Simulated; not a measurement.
# BO, a composed functional: a self-consistent calculation at fixed positions

Program: an electronic-structure code (development build), plane waves with its own PAW datasets. The cell is a known structure type with other elements put in, then strained and with its atoms displaced. It was generated, and needn't be a real material.

## Input

Lengths are in Å, energies in eV and positions fractional. Keys for the starting density, mixing and convergence are left out.

```yaml
crystal:
  lattice:
    - [0.013919, 1.784731, 1.800986]
    - [1.848197, -0.014658, 1.829563]
    - [1.815272, 1.780383, 0.018267]
  atoms:
    - { symbol: B, position: [0.970343, 0.994748, 0.057942] }
    - { symbol: O, position: [0.185255, 0.271438, 0.284555] }
kpoints:
  mp_grid: { grid: [8, 8, 8], shift: [0.5, 0.0, 0.5] }
magnetization:
  spin_polarized: false
scf:
  occupations: { method: gaussian, width: 0.2882 }
  lower_state_search: "off"
hamiltonian:
  pseudopotentials: { kind: paw }
  xc: { exchange: slater, correlation: none }
basis:
  ecutwfc: 420
```

## Result

- Free energy: -677.8532 eV per cell, -338.9266 eV per atom (its zero depends on the PAW datasets)
- Energy extrapolated to zero smearing: -677.8373 eV per cell
- Valence electrons: 9
- k-points at the start of the run: 256
- Spin: not polarised

Electrons near each atom are the smooth valence density's integral over a sphere (radii in Å: B 1.15, O 0.95). The spheres may overlap, only waves up to 11 Å⁻¹ are summed, and the values aren't ionic charges.

| Atom | Electrons |
|---|---|
| B 1 | 4.22 |
| O 2 | 6.01 |

Long-wave Fourier components of the smooth valence density, as its integral over the cell times exp(-iG·r), in electrons:

| h k l | d, Å | Re | Im |
|---|---|---|---|
| 0 1 0 | 2.115 | 0.17 | -3.07 |
| 1 1 1 | 2.092 | 0.39 | 3.00 |
| 1 0 0 | 2.072 | 1.74 | -2.72 |
| 0 0 1 | 2.065 | -0.16 | -3.18 |
| 0 1 1 | 1.824 | -2.22 | 0.82 |
| 1 1 0 | 1.806 | -2.25 | -0.65 |
| 1 0 1 | 1.790 | -2.28 | -0.58 |
| 1 2 1 | 1.300 | 1.28 | -0.10 |
| 1 -1 0 | 1.284 | 1.06 | 0.63 |
| 0 1 -1 | 1.275 | 1.19 | 0.10 |
| 1 1 2 | 1.271 | 1.16 | -0.20 |
| 2 1 1 | 1.268 | 1.05 | 0.51 |
| 1 0 -1 | 1.267 | 0.95 | 0.68 |
| 0 2 1 | 1.109 | 0.27 | 0.69 |

This state isn't known to be the ground state.
